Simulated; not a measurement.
# Se2F2La2, a composed functional: a self-consistent calculation at fixed positions

Program: an electronic-structure code (development build), plane waves with its own PAW datasets. The cell is a known structure type with other elements put in, then strained and with its atoms displaced. It was generated, and needn't be a real material.

## Input

Lengths are in Å, energies in eV and positions fractional. Keys for the starting density, mixing and convergence are left out.

```yaml
crystal:
  lattice:
    - [3.872243, 0.036913, 0.003988]
    - [0.036913, 3.923129, 0.001979]
    - [0.007136, 0.003542, 6.94355]
  atoms:
    - { symbol: Se, position: [0.296706, 0.25145, 0.655308] }
    - { symbol: Se, position: [0.790804, 0.760755, 0.35525] }
    - { symbol: F, position: [0.776421, 0.274435, 0.020774] }
    - { symbol: F, position: [0.200746, 0.727135, 0.990834] }
    - { symbol: La, position: [0.313664, 0.225041, 0.255504] }
    - { symbol: La, position: [0.739444, 0.733288, 0.78324] }
kpoints:
  mp_grid: { grid: [5, 5, 3], shift: [0.5, 0.0, 0.5] }
magnetization:
  spin_polarized: false
scf:
  occupations: { method: gaussian, width: 0.0471 }
  lower_state_search: "off"
hamiltonian:
  pseudopotentials: { kind: paw }
  xc: { exchange: pbe, correlation: lda }
basis:
  ecutwfc: 420
```

## Result

- Free energy: -25289.7101 eV per cell, -4214.9517 eV per atom (its zero depends on the PAW datasets)
- Energy extrapolated to zero smearing: -25289.7101 eV per cell
- Valence electrons: 68
- k-points at the start of the run: 38
- Spin: not polarised

Electrons near each atom are the smooth valence density's integral over a sphere (radii in Å: Se 1.40, F 0.96, La 1.40). The spheres may overlap, only waves up to 11 Å⁻¹ are summed, and the values aren't ionic charges.

| Atom | Electrons |
|---|---|
| Se 1 | 15.46 |
| Se 2 | 15.45 |
| F 3 | 6.77 |
| F 4 | 6.78 |
| La 5 | 8.37 |
| La 6 | 8.36 |

Long-wave Fourier components of the smooth valence density, as the integral over the cell of the density times exp(-iG·r), in electrons:

| h k l | d, Å | Re | Im |
|---|---|---|---|
| 0 0 1 | 6.944 | -2.58 | -0.08 |
| 0 1 0 | 3.923 | -0.76 | 0.00 |
| 1 0 0 | 3.872 | -0.24 | 0.78 |
| 0 0 2 | 3.472 | -5.62 | 2.06 |
| 0 1 1 | 3.417 | 6.18 | -1.34 |
| 0 1 -1 | 3.414 | -10.8 | 2.56 |
| 1 0 1 | 3.385 | 13.1 | -3.03 |
| 1 0 -1 | 3.379 | -7.44 | 4.31 |
| 1 1 0 | 2.782 | -17.1 | 7.40 |
| 1 -1 0 | 2.730 | 16.0 | -7.57 |
| 0 1 2 | 2.601 | -23.5 | 2.39 |
| 0 1 -2 | 2.599 | 19.9 | 0.85 |
| 1 0 2 | 2.587 | -13.0 | 6.09 |
| 1 1 1 | 2.584 | 20.8 | -3.84 |

This state isn't known to be the ground state.
